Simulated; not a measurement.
# Pd4Lu4Pb2, a composed functional: a self-consistent calculation at fixed positions

Program: an electronic-structure code (development build), plane waves with its own PAW datasets. The cell matches entry 1532880 of the Crystallography Open Database, at 1.017 times its volume per atom.

## Input

Lengths are in Å, energies in eV and positions fractional. Keys for the starting density, mixing and convergence are left out.

```yaml
crystal:
  lattice:
    - [7.7358, 0.0, 0.0]
    - [0.0, 7.7358, 0.0]
    - [0.0, 0.0, 3.579705]
  atoms:
    - { symbol: Pd, position: [0.3717, 0.8717, 0.0] }
    - { symbol: Pd, position: [0.1283, 0.3717, 0.0] }
    - { symbol: Pd, position: [0.6283, 0.1283, 0.0] }
    - { symbol: Pd, position: [0.8717, 0.6283, 0.0] }
    - { symbol: Lu, position: [0.1684, 0.6684, 0.5] }
    - { symbol: Lu, position: [0.3316, 0.1684, 0.5] }
    - { symbol: Lu, position: [0.8316, 0.3316, 0.5] }
    - { symbol: Lu, position: [0.6684, 0.8316, 0.5] }
    - { symbol: Pb, position: [0.0, 0.0, 0.0] }
    - { symbol: Pb, position: [0.5, 0.5, 0.0] }
kpoints:
  mp_grid: { grid: [1, 1, 3], shift: [0, 0, 0] }
magnetization:
  spin_polarized: false
scf:
  occupations: { method: fermi_dirac }
hamiltonian:
  pseudopotentials: { kind: paw }
  xc:
    exchange: pbe
    correlation: pbe
    exx: { coeff: 0.281, omega: 0.332 }
basis:
  ecutwfc: 420
```

## Result

The hybrid ran on the mesh above. Its free energy and density were then corrected to a 3×3×5 mesh, by adding the change that a PBE run showed between the two meshes.

- Free energy: -110661.6114 eV per cell, -11066.1611 eV per atom (its zero depends on the PAW datasets)
- Valence electrons: 200
- k-points at the start of the run: 2
- Spin: not polarised

Electrons near each atom are the smooth valence density's integral over a sphere (radii in Å: Pd 1.40, Lu 1.40, Pb 1.40). The spheres may overlap, only waves up to 11 Å⁻¹ are summed, and the values aren't ionic charges.

| Atom | Electrons |
|---|---|
| Pd 1 | 17.46 |
| Pd 2 | 17.46 |
| Pd 3 | 17.46 |
| Pd 4 | 17.46 |
| Lu 5 | 22.84 |
| Lu 6 | 22.84 |
| Lu 7 | 22.84 |
| Lu 8 | 22.84 |
| Pb 9 | 12.12 |
| Pb 10 | 12.12 |

Long-wave Fourier components of the smooth valence density, as its integral over the cell times exp(-iG·r), in electrons:

| h k l | d, Å | Re | Im |
|---|---|---|---|
| 1 1 0 | 5.470 | -28.5 | 0.00 |
| 1 -1 0 | 5.470 | -28.5 | 0.00 |
| 0 2 0 | 3.868 | -23.8 | 0.00 |
| 2 0 0 | 3.868 | -23.8 | 0.00 |
| 0 0 1 | 3.580 | -4.40 | 0.00 |
| 1 2 0 | 3.460 | -17.8 | 0.00 |
| 1 -2 0 | 3.460 | 17.8 | 0.00 |
| 2 1 0 | 3.460 | 17.8 | 0.00 |
| 2 -1 0 | 3.460 | -17.8 | 0.00 |
| 1 1 1 | 2.995 | 9.09 | 0.00 |
| 1 1 -1 | 2.995 | 9.09 | 0.00 |
| 1 -1 1 | 2.995 | 9.09 | 0.00 |
| 1 -1 -1 | 2.995 | 9.09 | 0.00 |
| 2 2 0 | 2.735 | 31.1 | 0.00 |

This state isn't known to be the ground state.
